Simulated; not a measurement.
# Mg4F8, PBE: a self-consistent calculation at fixed positions

Program: an electronic-structure code (development build), plane waves with its own PAW datasets. The cell is strained, with displaced atoms. It was generated, and needn't be a real material.

## Input

Lengths are in Å, energies in eV and positions fractional. Keys for the starting density, mixing and convergence are left out.

```yaml
crystal:
  lattice:
    - [4.798698, 0.030424, 0.028664]
    - [0.049339, 4.834884, 3.134457]
    - [-0.011509, -4.819878, 3.111717]
  atoms:
    - { symbol: Mg, position: [0.004362, 0.01087, 0.004835] }
    - { symbol: Mg, position: [0.009297, 0.514228, 0.492372] }
    - { symbol: Mg, position: [0.501767, 0.500714, 0.000154] }
    - { symbol: Mg, position: [0.510049, 0.008501, 0.506594] }
    - { symbol: F, position: [0.289485, 0.647754, 0.348614] }
    - { symbol: F, position: [0.308212, 0.128528, 0.833666] }
    - { symbol: F, position: [0.215864, 0.159783, 0.35364] }
    - { symbol: F, position: [0.216254, 0.65949, 0.863893] }
    - { symbol: F, position: [0.711954, 0.845767, 0.145569] }
    - { symbol: F, position: [0.713714, 0.326543, 0.645791] }
    - { symbol: F, position: [0.806929, 0.351827, 0.171761] }
    - { symbol: F, position: [0.791904, 0.863177, 0.635225] }
kpoints:
  mp_grid: { grid: [4, 4, 4], shift: [0.5, 0.0, 0.5] }
magnetization:
  spin_polarized: false
scf:
  occupations: { method: fermi_dirac }
  lower_state_search: "off"
hamiltonian:
  pseudopotentials: { kind: paw }
  xc: pbe
basis:
  ecutwfc: 420
```

## Result

- Free energy: -14181.5976 eV per cell, -1181.7998 eV per atom (its zero depends on the PAW datasets)
- Energy extrapolated to zero smearing: -14181.5976 eV per cell
- Valence electrons: 96
- k-points at the start of the run: 32
- Spin: not polarised

Electrons near each atom are the smooth valence density's integral over a sphere (radii in Å: Mg 1.40, F 0.96). The spheres may overlap, only waves up to 11 Å⁻¹ are summed, and the values aren't ionic charges.

| Atom | Electrons |
|---|---|
| Mg 1 | 9.39 |
| Mg 2 | 9.55 |
| Mg 3 | 9.35 |
| Mg 4 | 9.84 |
| F 5 | 6.76 |
| F 6 | 6.76 |
| F 7 | 6.75 |
| F 8 | 6.75 |
| F 9 | 6.75 |
| F 10 | 6.75 |
| F 11 | 6.77 |
| F 12 | 6.77 |

Long-wave Fourier components of the smooth valence density, as its integral over the cell times exp(-iG·r), in electrons:

| h k l | d, Å | Re | Im |
|---|---|---|---|
| 0 1 0 | 5.255 | 1.69 | -0.44 |
| 0 0 1 | 5.233 | -1.46 | -1.11 |
| 0 1 -1 | 4.827 | -0.88 | -1.62 |
| 1 0 0 | 4.798 | -0.23 | -0.17 |
| 1 1 0 | 3.574 | 0.16 | 1.69 |
| 1 0 1 | 3.542 | 0.17 | -3.35 |
| 1 0 -1 | 3.531 | -0.64 | 1.21 |
| 1 -1 0 | 3.514 | -2.11 | 0.87 |
| 1 1 -1 | 3.425 | 33.4 | -4.18 |
| 1 -1 1 | 3.382 | 33.1 | -1.02 |
| 0 1 1 | 3.123 | -0.13 | 4.60 |
| 0 2 -1 | 2.866 | 0.02 | -0.42 |
| 0 1 -2 | 2.855 | 0.84 | 5.86 |
| 1 1 1 | 2.632 | 16.5 | -2.41 |

This state isn't known to be the ground state.
